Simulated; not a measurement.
# S4Ce2, PBE: a self-consistent calculation at fixed positions

Program: an electronic-structure code (development build), plane waves with its own PAW datasets. The cell is a known structure type with other elements put in, at an estimated volume. It was generated, and needn't be a real material.

## Input

Lengths are in Å, energies in eV and positions fractional. Keys for the starting density, mixing and convergence are left out.

```yaml
crystal:
  lattice:
    - [4.040956, 0.0, 0.0]
    - [0.0, 4.040956, 0.0]
    - [0.0, 0.0, 8.256534]
  atoms:
    - { symbol: S, position: [0.0, 0.0, 0.0] }
    - { symbol: S, position: [0.5, 0.5, 0.0] }
    - { symbol: S, position: [0.5, 0.0, 0.63] }
    - { symbol: S, position: [0.0, 0.5, 0.37] }
    - { symbol: Ce, position: [0.5, 0.0, 0.27] }
    - { symbol: Ce, position: [0.0, 0.5, 0.73] }
kpoints:
  mp_grid: { grid: [5, 5, 2], shift: [0.5, 0.5, 0.0] }
magnetization:
  spin_polarized: false
scf:
  occupations: { method: fermi_dirac }
  lower_state_search: "off"
hamiltonian:
  pseudopotentials: { kind: paw }
  xc: pbe
basis:
  ecutwfc: 420
```

## Result

- Free energy: -16769.6414 eV per cell, -2794.9402 eV per atom (its zero depends on the PAW datasets)
- Energy extrapolated to zero smearing: -16769.4229 eV per cell
- Valence electrons: 48
- k-points at the start of the run: 12
- Spin: not polarised

Electrons near each atom are the smooth valence density's integral over a sphere (radii in Å: S 1.32, Ce 1.40). The spheres may overlap, only waves up to 11 Å⁻¹ are summed, and the values aren't ionic charges.

| Atom | Electrons |
|---|---|
| S 1 | 5.19 |
| S 2 | 5.19 |
| S 3 | 5.34 |
| S 4 | 5.34 |
| Ce 5 | 9.23 |
| Ce 6 | 9.23 |

Long-wave Fourier components of the smooth valence density, as its integral over the cell times exp(-iG·r), in electrons:

| h k l | d, Å | Re | Im |
|---|---|---|---|
| 0 0 1 | 8.257 | 0.81 | 0.00 |
| 0 0 2 | 4.128 | -6.03 | 0.00 |
| 0 1 1 | 3.630 | 0.00 | -6.75 |
| 0 1 -1 | 3.630 | 0.00 | 6.75 |
| 1 0 1 | 3.630 | 0.00 | 6.75 |
| 1 0 -1 | 3.630 | 0.00 | -6.75 |
| 0 1 2 | 2.888 | 0.00 | -2.88 |
| 0 1 -2 | 2.888 | 0.00 | 2.88 |
| 1 0 2 | 2.888 | 0.00 | 2.88 |
| 1 0 -2 | 2.888 | 0.00 | -2.88 |
| 1 1 0 | 2.857 | -8.49 | 0.00 |
| 1 -1 0 | 2.857 | -8.49 | 0.00 |
| 0 0 3 | 2.752 | 10.6 | 0.00 |
| 1 1 1 | 2.700 | 8.15 | 0.00 |

This state isn't known to be the ground state.
